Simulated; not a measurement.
# CdPd, r2SCAN: a self-consistent calculation at fixed positions

Program: an electronic-structure code (development build), plane waves with its own PAW datasets. The cell is a slab in vacuum. It was generated, and needn't be a real material.

## Input

Lengths are in Å, energies in eV and positions fractional. Keys for the starting density, mixing and convergence are left out.

```yaml
crystal:
  lattice:
    - [3.010244, 0.0, 0.0]
    - [0.007449, -4.732492, 0.0]
    - [0.0, 0.0, 10.608282]
  atoms:
    - { symbol: Cd, position: [0.987674, 0.194287, 0.099969] }
    - { symbol: Pd, position: [0.463948, 0.687945, 0.10164] }
kpoints:
  mp_grid: { grid: [6, 4, 1], shift: [0.0, 0.5, 0.0] }
magnetization:
  spin_polarized: false
scf:
  occupations: { method: cold, width: 0.0828 }
  lower_state_search: "off"
hamiltonian:
  pseudopotentials: { kind: paw }
  xc: r2scan
basis:
  ecutwfc: 500
```

## Result

- Free energy: -15252.9612 eV per cell, -7626.4806 eV per atom (its zero depends on the PAW datasets)
- Energy extrapolated to zero smearing: -15252.9597 eV per cell
- Valence electrons: 38
- k-points at the start of the run: 12
- Spin: not polarised

Electrons near each atom are the smooth valence density's integral over a sphere (radii in Å: Cd 1.40, Pd 1.40). The spheres may overlap, only waves up to 11 Å⁻¹ are summed, and the values aren't ionic charges.

| Atom | Electrons |
|---|---|
| Cd 1 | 18.68 |
| Pd 2 | 17.15 |

Long-wave Fourier components of the smooth valence density, as its integral over the cell times exp(-iG·r), in electrons:

| h k l | d, Å | Re | Im |
|---|---|---|---|
| 0 0 1 | 10.608 | 29.5 | -21.6 |
| 0 0 2 | 5.304 | 9.86 | -31.4 |
| 0 1 0 | 4.732 | -0.02 | -1.70 |
| 0 1 1 | 4.322 | -0.87 | -1.46 |
| 0 1 -1 | 4.322 | 0.96 | -1.53 |
| 0 0 3 | 3.536 | -9.02 | -26.5 |
| 0 1 2 | 3.531 | -1.53 | -0.88 |
| 0 1 -2 | 3.531 | 1.80 | -0.73 |
| 1 0 0 | 3.010 | 1.94 | -1.61 |
| 1 0 1 | 2.896 | 0.72 | -2.30 |
| 1 0 -1 | 2.896 | 2.59 | -0.18 |
| 0 1 3 | 2.833 | -1.86 | 0.03 |
| 0 1 -3 | 2.833 | 1.97 | 0.53 |
| 0 0 4 | 2.652 | -18.8 | -13.1 |

This state isn't known to be the ground state.
